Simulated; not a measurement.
# CdBr6K2, PBE with spin-orbit coupling: a self-consistent calculation at fixed positions

Program: an electronic-structure code (development build), plane waves with its own PAW datasets. The cell is a known structure type with other elements put in, then strained and with its atoms displaced. It was generated, and needn't be a real material.

## Input

Lengths are in Å, energies in eV and positions fractional. Keys for the starting density, mixing and convergence are left out.

```yaml
crystal:
  lattice:
    - [0.126974, 5.689929, 5.445]
    - [5.21976, 0.169172, 5.402802]
    - [5.117186, 5.545158, 0.271746]
  atoms:
    - { symbol: Cd, position: [0.013503, 0.977897, 0.00018] }
    - { symbol: Br, position: [0.758256, 0.229104, 0.253115] }
    - { symbol: Br, position: [0.227301, 0.802271, 0.188655] }
    - { symbol: Br, position: [0.241077, 0.739241, 0.749535] }
    - { symbol: Br, position: [0.829033, 0.232142, 0.705643] }
    - { symbol: Br, position: [0.201272, 0.295278, 0.766183] }
    - { symbol: Br, position: [0.75026, 0.712249, 0.246056] }
    - { symbol: K, position: [0.24472, 0.226004, 0.273663] }
    - { symbol: K, position: [0.713302, 0.796558, 0.802813] }
kpoints:
  mp_grid: { grid: [3, 3, 3], shift: [0.5, 0.5, 0.5] }
magnetization:
  noncollinear: true
  spin_orbit: true
scf:
  occupations: { method: gaussian, width: 0.0287 }
hamiltonian:
  pseudopotentials: { kind: paw_fr }
  xc: pbe
total_charge: -1
basis:
  ecutwfc: 420
```

## Result

- Free energy: -28038.2106 eV per cell, -3115.3567 eV per atom (its zero depends on the PAW datasets)
- Energy extrapolated to zero smearing: -28038.2085 eV per cell
- Valence electrons: 81
- k-points at the start of the run: 14
- Spin: spinor wavefunctions, with every site's spin moment under 0.01 μB

Electrons near each atom are the smooth valence density's integral over a sphere (radii in Å: Cd 1.40, Br 1.40, K 1.40). The spheres may overlap, only waves up to 11 Å⁻¹ are summed, and the values aren't ionic charges.

| Atom | Electrons |
|---|---|
| Cd 1 | 19.07 |
| Br 2 | 6.10 |
| Br 3 | 6.32 |
| Br 4 | 6.12 |
| Br 5 | 6.11 |
| Br 6 | 6.08 |
| Br 7 | 6.08 |
| K 8 | 7.81 |
| K 9 | 7.81 |

Long-wave Fourier components of the smooth valence density, as its integral over the cell times exp(-iG·r), in electrons:

| h k l | d, Å | Re | Im |
|---|---|---|---|
| 1 1 1 | 6.335 | 14.1 | 1.40 |
| 1 0 0 | 6.127 | 22.2 | -2.04 |
| 0 1 0 | 6.087 | 20.7 | 2.05 |
| 0 0 1 | 5.920 | 20.1 | -0.14 |
| 1 0 1 | 5.526 | 14.8 | -0.30 |
| 1 1 0 | 5.278 | 13.5 | -3.21 |
| 0 1 1 | 5.101 | 13.9 | 7.17 |
| 2 1 1 | 3.932 | 20.2 | -1.31 |
| 1 1 2 | 3.753 | 17.9 | -7.07 |
| 1 2 1 | 3.751 | 18.1 | -2.29 |
| 1 -1 0 | 3.743 | 18.2 | 1.48 |
| 0 1 -1 | 3.711 | 19.5 | 8.16 |
| 1 0 -1 | 3.590 | 16.8 | -2.17 |
| 2 1 2 | 3.365 | 11.9 | -2.00 |

This state isn't known to be the ground state.
